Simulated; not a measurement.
# Cr4Cl8, PBE: a self-consistent calculation at fixed positions

Program: an electronic-structure code (development build), plane waves with its own PAW datasets. The cell is a slab in vacuum. It was generated, and needn't be a real material.

## Input

Lengths are in Å, energies in eV and positions fractional. Keys for the starting density, mixing and convergence are left out.

```yaml
crystal:
  lattice:
    - [5.944294, 0.0, 0.0]
    - [-0.001778, 6.594088, 0.0]
    - [0.0, 0.0, 19.66489]
  atoms:
    - { symbol: Cr, position: [0.961596, 0.010454, 0.136519] }
    - { symbol: Cr, position: [0.004398, 0.001828, 0.309461] }
    - { symbol: Cr, position: [0.507687, 0.492883, 0.039659] }
    - { symbol: Cr, position: [0.465384, 0.496555, 0.223802] }
    - { symbol: Cl, position: [0.292749, 0.374818, 0.131509] }
    - { symbol: Cl, position: [0.270317, 0.339525, 0.306689] }
    - { symbol: Cl, position: [0.769311, 0.648254, 0.124777] }
    - { symbol: Cl, position: [0.703744, 0.629986, 0.304392] }
    - { symbol: Cl, position: [0.757288, 0.178605, 0.040623] }
    - { symbol: Cl, position: [0.783799, 0.136153, 0.212072] }
    - { symbol: Cl, position: [0.232529, 0.879906, 0.044334] }
    - { symbol: Cl, position: [0.233121, 0.898122, 0.217732] }
kpoints:
  mp_grid: { grid: [3, 3, 1], shift: [0.0, 0.5, 0.0] }
magnetization:
  spin_polarized: false
scf:
  occupations: { method: fermi_dirac }
  lower_state_search: "off"
hamiltonian:
  pseudopotentials: { kind: paw }
  xc: pbe
basis:
  ecutwfc: 420
```

## Result

- Free energy: -22144.8058 eV per cell, -1845.4005 eV per atom (its zero depends on the PAW datasets)
- Energy extrapolated to zero smearing: -22144.2380 eV per cell
- Valence electrons: 112
- k-points at the start of the run: 5
- Spin: not polarised

Electrons near each atom are the smooth valence density's integral over a sphere (radii in Å: Cr 1.40, Cl 1.28). The spheres may overlap, only waves up to 11 Å⁻¹ are summed, and the values aren't ionic charges.

| Atom | Electrons |
|---|---|
| Cr 1 | 13.40 |
| Cr 2 | 12.81 |
| Cr 3 | 12.81 |
| Cr 4 | 13.20 |
| Cl 5 | 6.27 |
| Cl 6 | 6.21 |
| Cl 7 | 6.15 |
| Cl 8 | 6.19 |
| Cl 9 | 6.16 |
| Cl 10 | 6.39 |
| Cl 11 | 6.13 |
| Cl 12 | 6.22 |

Long-wave Fourier components of the smooth valence density, as the integral over the cell of the density times exp(-iG·r), in electrons:

| h k l | d, Å | Re | Im |
|---|---|---|---|
| 0 0 1 | 19.665 | 40.9 | -80.3 |
| 0 0 2 | 9.832 | -23.8 | -31.9 |
| 0 1 0 | 6.594 | 0.63 | -4.12 |
| 0 0 3 | 6.555 | 6.51 | 0.07 |
| 0 1 1 | 6.252 | -6.92 | -5.10 |
| 0 1 -1 | 6.252 | -1.77 | 1.50 |
| 1 0 0 | 5.944 | -0.55 | 0.40 |
| 1 0 1 | 5.690 | -9.64 | -1.75 |
| 1 0 -1 | 5.690 | -7.59 | 7.37 |
| 0 1 2 | 5.476 | -6.64 | 2.11 |
| 0 1 -2 | 5.476 | -4.69 | -1.52 |
| 1 0 2 | 5.087 | -5.63 | 7.72 |
| 1 0 -2 | 5.087 | -11.6 | -0.48 |
| 0 0 4 | 4.916 | 8.60 | -22.3 |

This state isn't known to be the ground state. Spin polarisation was switched off, and a magnetic state may lie much lower.
